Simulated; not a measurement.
# Sc2O2Br2, r2SCAN with spin-orbit coupling: a self-consistent calculation at fixed positions

Program: an electronic-structure code (development build), plane waves with its own PAW datasets. The cell is a known structure type with other elements put in, at an estimated volume. It was generated, and needn't be a real material.

## Input

Lengths are in Å, energies in eV and positions fractional. Keys for the starting density, mixing and convergence are left out.

```yaml
crystal:
  lattice:
    - [3.86726, 0.0, 0.0]
    - [0.0, 3.86726, 0.0]
    - [0.0, 0.0, 7.279718]
  atoms:
    - { symbol: Sc, position: [0.0, 0.5, 0.16] }
    - { symbol: Sc, position: [0.5, 0.0, 0.84] }
    - { symbol: O, position: [0.0, 0.0, 0.0] }
    - { symbol: O, position: [0.5, 0.5, 0.0] }
    - { symbol: Br, position: [0.0, 0.5, 0.64] }
    - { symbol: Br, position: [0.5, 0.0, 0.36] }
kpoints:
  mp_grid: { grid: [5, 5, 3], shift: [0.5, 0.5, 0.0] }
magnetization:
  noncollinear: true
  spin_orbit: true
scf:
  occupations: { method: fermi_dirac, width: 0.0615 }
hamiltonian:
  pseudopotentials: { kind: paw_fr }
  xc: r2scan
basis:
  ecutwfc: 500
```

## Result

- Free energy: -11007.0703 eV per cell, -1834.5117 eV per atom (its zero depends on the PAW datasets)
- Energy extrapolated to zero smearing: -11007.0703 eV per cell
- Valence electrons: 48
- k-points at the start of the run: 12
- Spin: spinor wavefunctions, with every site's spin moment under 0.01 μB

Electrons near each atom are the smooth valence density's integral over a sphere (radii in Å: Sc 1.40, O 0.95, Br 1.40). The spheres may overlap, only waves up to 11 Å⁻¹ are summed, and the values aren't ionic charges.

| Atom | Electrons |
|---|---|
| Sc 1 | 9.30 |
| Sc 2 | 9.30 |
| O 3 | 5.67 |
| O 4 | 5.67 |
| Br 5 | 6.14 |
| Br 6 | 6.14 |

Long-wave Fourier components of the smooth valence density, as the integral over the cell of the density times exp(-iG·r), in electrons:

| h k l | d, Å | Re | Im |
|---|---|---|---|
| 0 0 1 | 7.280 | 14.2 | 0.00 |
| 0 0 2 | 3.640 | 2.74 | 0.00 |
| 0 1 1 | 3.415 | 0.00 | 5.92 |
| 0 1 -1 | 3.415 | 0.00 | -5.92 |
| 1 0 1 | 3.415 | 0.00 | -5.92 |
| 1 0 -1 | 3.415 | 0.00 | 5.92 |
| 1 1 0 | 2.735 | -7.61 | 0.00 |
| 1 -1 0 | 2.735 | -7.61 | 0.00 |
| 0 1 2 | 2.651 | 0.00 | 14.5 |
| 0 1 -2 | 2.651 | 0.00 | -14.5 |
| 1 0 2 | 2.651 | 0.00 | -14.5 |
| 1 0 -2 | 2.651 | 0.00 | 14.5 |
| 1 1 1 | 2.560 | 4.85 | 0.00 |
| 1 1 -1 | 2.560 | 4.85 | 0.00 |

This state isn't known to be the ground state.
